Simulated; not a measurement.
# MoKRb2F6, PBE: a self-consistent calculation at fixed positions

Program: an electronic-structure code (development build), plane waves with its own PAW datasets. The cell matches entry 1527539 of the Crystallography Open Database, at 0.985 times its volume per atom.

## Input

Lengths are in Å, energies in eV and positions fractional. Keys for the starting density, mixing and convergence are left out.

```yaml
crystal:
  lattice:
    - [0.0, 4.433164, 4.433164]
    - [4.433164, 0.0, 4.433164]
    - [4.433164, 4.433164, 0.0]
  atoms:
    - { symbol: Mo, position: [0.0, 0.0, 0.0] }
    - { symbol: K, position: [0.5, 0.5, 0.5] }
    - { symbol: Rb, position: [0.25, 0.25, 0.25] }
    - { symbol: Rb, position: [0.75, 0.75, 0.75] }
    - { symbol: F, position: [0.773, 0.227, 0.227] }
    - { symbol: F, position: [0.227, 0.773, 0.227] }
    - { symbol: F, position: [0.227, 0.773, 0.773] }
    - { symbol: F, position: [0.773, 0.227, 0.773] }
    - { symbol: F, position: [0.227, 0.227, 0.773] }
    - { symbol: F, position: [0.773, 0.773, 0.227] }
kpoints:
  mp_grid: { grid: [4, 4, 4], shift: [0.0, 0.0, 0.0] }
magnetization:
  spin_polarized: false
scf:
  occupations: { method: fermi_dirac }
  lower_state_search: "off"
hamiltonian:
  pseudopotentials: { kind: paw }
  xc: pbe
basis:
  ecutwfc: 420
```

## Result

- Free energy: -17886.7048 eV per cell, -1788.6705 eV per atom (its zero depends on the PAW datasets)
- Energy extrapolated to zero smearing: -17886.5030 eV per cell
- Valence electrons: 83
- k-points at the start of the run: 8
- Spin: not polarised

Electrons near each atom are the smooth valence density's integral over a sphere (radii in Å: Mo 1.40, K 1.40, Rb 1.40, F 0.96). The spheres may overlap, only waves up to 11 Å⁻¹ are summed, and the values aren't ionic charges.

| Atom | Electrons |
|---|---|
| Mo 1 | 13.09 |
| K 2 | 8.00 |
| Rb 3 | 7.45 |
| Rb 4 | 7.45 |
| F 5 | 6.73 |
| F 6 | 6.73 |
| F 7 | 6.73 |
| F 8 | 6.73 |
| F 9 | 6.73 |
| F 10 | 6.73 |

Long-wave Fourier components of the smooth valence density, as its integral over the cell times exp(-iG·r), in electrons:

| h k l | d, Å | Re | Im |
|---|---|---|---|
| 0 0 1 | 5.119 | 9.52 | 0.00 |
| 0 1 0 | 5.119 | 9.52 | 0.00 |
| 1 0 0 | 5.119 | 9.52 | 0.00 |
| 1 1 1 | 5.119 | 9.52 | 0.00 |
| 0 1 1 | 4.433 | 18.1 | 0.00 |
| 1 0 1 | 4.433 | 18.1 | 0.00 |
| 1 1 0 | 4.433 | 18.1 | 0.00 |
| 0 1 -1 | 3.135 | 11.7 | 0.00 |
| 1 0 -1 | 3.135 | 11.7 | 0.00 |
| 1 1 2 | 3.135 | 11.7 | 0.00 |
| 1 2 1 | 3.135 | 11.7 | 0.00 |
| 1 -1 0 | 3.135 | 11.7 | 0.00 |
| 2 1 1 | 3.135 | 11.7 | 0.00 |
| 0 1 2 | 2.673 | 0.89 | 0.00 |

This state isn't known to be the ground state.
